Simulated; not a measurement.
# K2Zn2In2O2, PBE: a self-consistent calculation at fixed positions

Program: an electronic-structure code (development build), plane waves with its own PAW datasets. The cell is a known structure type with other elements put in, then strained and with its atoms displaced. It was generated, and needn't be a real material.

## Input

Lengths are in Å, energies in eV and positions fractional. Keys for the starting density, mixing and convergence are left out.

```yaml
crystal:
  lattice:
    - [3.996673, -0.033646, -0.004771]
    - [2.052917, -6.601466, 0.056389]
    - [0.007368, 0.055944, -6.311833]
  atoms:
    - { symbol: K, position: [0.423894, 0.200549, 0.730573] }
    - { symbol: K, position: [0.628541, 0.777099, 0.229468] }
    - { symbol: Zn, position: [0.128632, 0.775448, 0.761118] }
    - { symbol: Zn, position: [0.851755, 0.217733, 0.296921] }
    - { symbol: In, position: [0.744885, 0.585288, 0.7777] }
    - { symbol: In, position: [0.293689, 0.413715, 0.27462] }
    - { symbol: O, position: [0.98286, 0.004095, 0.017265] }
    - { symbol: O, position: [0.979239, 0.987262, 0.487679] }
kpoints:
  mp_grid: { grid: [5, 3, 3], shift: [0.5, 0.0, 0.5] }
magnetization:
  spin_polarized: false
scf:
  occupations: { method: fermi_dirac }
  lower_state_search: "off"
hamiltonian:
  pseudopotentials: { kind: paw }
  xc: pbe
basis:
  ecutwfc: 420
```

## Result

- Free energy: -22040.7606 eV per cell, -2755.0951 eV per atom (its zero depends on the PAW datasets)
- Energy extrapolated to zero smearing: -22040.7123 eV per cell
- Valence electrons: 80
- k-points at the start of the run: 23
- Spin: not polarised

Electrons near each atom are the smooth valence density's integral over a sphere (radii in Å: K 1.40, Zn 1.40, In 1.40, O 0.95). The spheres may overlap, only waves up to 11 Å⁻¹ are summed, and the values aren't ionic charges.

| Atom | Electrons |
|---|---|
| K 1 | 7.89 |
| K 2 | 7.90 |
| Zn 3 | 11.41 |
| Zn 4 | 11.63 |
| In 5 | 11.60 |
| In 6 | 11.60 |
| O 7 | 5.45 |
| O 8 | 5.52 |

Long-wave Fourier components of the smooth valence density, as its integral over the cell times exp(-iG·r), in electrons:

| h k l | d, Å | Re | Im |
|---|---|---|---|
| 0 1 0 | 6.583 | -0.27 | 0.60 |
| 0 0 1 | 6.311 | -2.11 | -0.66 |
| 0 1 -1 | 4.597 | 15.7 | 6.73 |
| 0 1 1 | 4.516 | -17.1 | 5.79 |
| 1 1 0 | 3.842 | 10.4 | 4.55 |
| 1 0 0 | 3.806 | 10.0 | 3.91 |
| 0 2 0 | 3.292 | -8.76 | -1.46 |
| 1 1 -1 | 3.286 | -1.52 | -0.10 |
| 1 1 1 | 3.278 | -2.87 | -4.83 |
| 1 0 1 | 3.270 | 3.39 | 1.80 |
| 1 0 -1 | 3.248 | -4.77 | -0.24 |
| 0 0 2 | 3.155 | -31.6 | 8.21 |
| 1 2 0 | 2.980 | 19.3 | -0.54 |
| 0 2 -1 | 2.940 | -10.5 | -0.77 |

This state isn't known to be the ground state.
